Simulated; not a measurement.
# MoCl6K2, PBE: a self-consistent calculation at fixed positions

Program: an electronic-structure code (development build), plane waves with its own PAW datasets. The cell is a slab in vacuum. It was generated, and needn't be a real material.

## Input

Lengths are in Å, energies in eV and positions fractional. Keys for the starting density, mixing and convergence are left out.

```yaml
crystal:
  lattice:
    - [6.84392, 0.0, 0.0]
    - [3.428428, 5.953979, 0.0]
    - [0.0, 0.0, 20.30760223]
  atoms:
    - { symbol: Mo, position: [0.194377, 0.135083, 0.49666056] }
    - { symbol: Cl, position: [0.010164, 0.458573, 0.56490826] }
    - { symbol: Cl, position: [0.466308, 0.044531, 0.56693721] }
    - { symbol: Cl, position: [0.28137, 0.855658, 0.43492423] }
    - { symbol: Cl, position: [0.861448, 0.336805, 0.43401587] }
    - { symbol: Cl, position: [0.302409, 0.329782, 0.44692799] }
    - { symbol: Cl, position: [0.01757, 0.000361, 0.56209781] }
    - { symbol: K, position: [0.465709, 0.488008, 0.57029739] }
    - { symbol: K, position: [0.777876, 0.846647, 0.42970261] }
kpoints:
  mp_grid: { grid: [3, 3, 1], shift: [0.0, 0.5, 0.0] }
magnetization:
  spin_polarized: false
scf:
  occupations: { method: fermi_dirac }
hamiltonian:
  pseudopotentials: { kind: paw }
  xc: pbe
basis:
  ecutwfc: 420
```

## Result

- Free energy: -14518.2205 eV per cell, -1613.1356 eV per atom (its zero depends on the PAW datasets)
- Energy extrapolated to zero smearing: -14518.0574 eV per cell
- Valence electrons: 74
- k-points at the start of the run: 5
- Spin: not polarised

Electrons near each atom are the smooth valence density's integral over a sphere (radii in Å: Mo 1.40, Cl 1.28, K 1.40). The spheres may overlap, only waves up to 11 Å⁻¹ are summed, and the values aren't ionic charges.

| Atom | Electrons |
|---|---|
| Mo 1 | 13.49 |
| Cl 2 | 6.29 |
| Cl 3 | 6.38 |
| Cl 4 | 6.42 |
| Cl 5 | 6.28 |
| Cl 6 | 6.49 |
| Cl 7 | 6.31 |
| K 8 | 7.80 |
| K 9 | 7.79 |

Long-wave Fourier components of the smooth valence density, as its integral over the cell times exp(-iG·r), in electrons:

| h k l | d, Å | Re | Im |
|---|---|---|---|
| 0 0 1 | 20.308 | -67.9 | 0.15 |
| 0 0 2 | 10.154 | 51.6 | -0.13 |
| 0 0 3 | 6.769 | -29.7 | -0.17 |
| 0 1 0 | 5.954 | 8.11 | -12.2 |
| 1 1 0 | 5.936 | -7.85 | -10.2 |
| 1 0 0 | 5.931 | 5.06 | -14.4 |
| 0 1 1 | 5.713 | -6.03 | 9.94 |
| 0 1 -1 | 5.713 | -9.83 | 13.8 |
| 1 1 1 | 5.698 | 6.59 | 11.7 |
| 1 1 -1 | 5.698 | 8.63 | 8.22 |
| 1 0 1 | 5.693 | -2.85 | 12.3 |
| 1 0 -1 | 5.693 | -7.02 | 15.9 |
| 0 1 2 | 5.136 | 4.23 | -7.64 |
| 0 1 -2 | 5.136 | 10.7 | -14.4 |

This state isn't known to be the ground state.
